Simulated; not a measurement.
# B4Au2, PBE: a self-consistent calculation at fixed positions

Program: an electronic-structure code (development build), plane waves with its own PAW datasets. The cell is disordered. It was generated, and needn't be a real material.

## Input

Lengths are in Å, energies in eV and positions fractional. Keys for the starting density, mixing and convergence are left out.

```yaml
crystal:
  lattice:
    - [3.998724, -0.003538, -0.925713]
    - [-0.632142, 3.792504, 0.761447]
    - [0.336046, 0.124909, 4.311731]
  atoms:
    - { symbol: B, position: [0.119998, 0.127081, 0.641083] }
    - { symbol: B, position: [0.630218, 0.262515, 0.496452] }
    - { symbol: B, position: [0.010046, 0.609616, 0.649117] }
    - { symbol: B, position: [0.475942, 0.50964, 0.791496] }
    - { symbol: Au, position: [0.923824, 0.180336, 0.103006] }
    - { symbol: Au, position: [0.36409, 0.737369, 0.252407] }
kpoints:
  mp_grid: { grid: [5, 5, 4], shift: [0.5, 0.0, 0.5] }
magnetization:
  spin_polarized: false
scf:
  occupations: { method: fermi_dirac }
  lower_state_search: "off"
hamiltonian:
  pseudopotentials: { kind: paw }
  xc: pbe
basis:
  ecutwfc: 420
```

## Result

- Free energy: -26915.2758 eV per cell, -4485.8793 eV per atom (its zero depends on the PAW datasets)
- Energy extrapolated to zero smearing: -26915.2512 eV per cell
- Valence electrons: 50
- k-points at the start of the run: 50
- Spin: not polarised

Electrons near each atom are the smooth valence density's integral over a sphere (radii in Å: B 1.15, Au 1.40). The spheres may overlap, only waves up to 11 Å⁻¹ are summed, and the values aren't ionic charges.

| Atom | Electrons |
|---|---|
| B 1 | 2.77 |
| B 2 | 2.70 |
| B 3 | 2.80 |
| B 4 | 2.65 |
| Au 5 | 18.14 |
| Au 6 | 18.11 |

Long-wave Fourier components of the smooth valence density, as its integral over the cell times exp(-iG·r), in electrons:

| h k l | d, Å | Re | Im |
|---|---|---|---|
| 0 0 1 | 4.205 | 7.58 | -18.4 |
| 1 0 0 | 3.995 | 3.39 | -4.47 |
| 0 1 0 | 3.773 | 2.75 | -0.45 |
| 0 1 1 | 3.108 | 9.18 | -10.9 |
| 1 0 -1 | 3.072 | 12.3 | 2.06 |
| 1 -1 0 | 3.022 | -8.01 | 18.6 |
| 1 -1 -1 | 2.779 | -14.0 | 0.72 |
| 1 0 1 | 2.747 | 2.77 | 5.54 |
| 0 1 -1 | 2.581 | -1.18 | -3.64 |
| 1 1 0 | 2.529 | 16.6 | -11.4 |
| 1 -1 1 | 2.221 | 11.4 | 14.0 |
| 1 1 1 | 2.220 | -2.92 | -14.5 |
| 1 1 -1 | 2.118 | 12.1 | 5.78 |
| 0 0 2 | 2.102 | -5.78 | -7.95 |

This state isn't known to be the ground state.
